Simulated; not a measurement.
# Ag2YIn, PBE: a self-consistent calculation at fixed positions

Program: an electronic-structure code (development build), plane waves with its own PAW datasets. The cell matches entry 1509655 of the Crystallography Open Database, at 0.999 times its volume per atom.

## Input

Lengths are in Å, energies in eV and positions fractional. Keys for the starting density, mixing and convergence are left out.

```yaml
crystal:
  lattice:
    - [0.0, 3.455818, 3.455818]
    - [3.455818, 0.0, 3.455818]
    - [3.455818, 3.455818, 0.0]
  atoms:
    - { symbol: Ag, position: [0.25, 0.25, 0.25] }
    - { symbol: Ag, position: [0.75, 0.75, 0.75] }
    - { symbol: "Y", position: [0.5, 0.5, 0.5] }
    - { symbol: In, position: [0.0, 0.0, 0.0] }
kpoints:
  mp_grid: { grid: [5, 5, 5], shift: [0.0, 0.0, 0.0] }
magnetization:
  spin_polarized: false
scf:
  occupations: { method: fermi_dirac, width: 0.1372 }
  lower_state_search: "off"
hamiltonian:
  pseudopotentials: { kind: paw }
  xc: pbe
basis:
  ecutwfc: 420
```

## Result

- Free energy: -24629.1740 eV per cell, -6157.2935 eV per atom (its zero depends on the PAW datasets)
- Energy extrapolated to zero smearing: -24629.1309 eV per cell
- Valence electrons: 62
- k-points at the start of the run: 10
- Spin: not polarised

Electrons near each atom are the smooth valence density's integral over a sphere (radii in Å: Ag 1.40, Y 1.40, In 1.40). The spheres may overlap, only waves up to 11 Å⁻¹ are summed, and the values aren't ionic charges.

| Atom | Electrons |
|---|---|
| Ag 1 | 18.15 |
| Ag 2 | 18.15 |
| Y 3 | 8.92 |
| In 4 | 11.51 |

Long-wave Fourier components of the smooth valence density, as the integral over the cell of the density times exp(-iG·r), in electrons:

| h k l | d, Å | Re | Im |
|---|---|---|---|
| 0 1 0 | 3.990 | 2.44 | 0.00 |
| 1 0 0 | 3.990 | 2.44 | 0.00 |
| 0 0 1 | 3.990 | 2.44 | 0.00 |
| 1 1 1 | 3.990 | 2.44 | 0.00 |
| 0 1 1 | 3.456 | -13.2 | 0.00 |
| 1 0 1 | 3.456 | -13.2 | 0.00 |
| 1 1 0 | 3.456 | -13.2 | 0.00 |
| 1 -1 0 | 2.444 | 31.2 | 0.00 |
| 0 1 -1 | 2.444 | 31.2 | 0.00 |
| 1 0 -1 | 2.444 | 31.2 | 0.00 |
| 1 2 1 | 2.444 | 31.2 | 0.00 |
| 2 1 1 | 2.444 | 31.2 | 0.00 |
| 1 1 2 | 2.444 | 31.2 | 0.00 |
| 1 -1 1 | 2.084 | 1.91 | 0.00 |

This state isn't known to be the ground state.
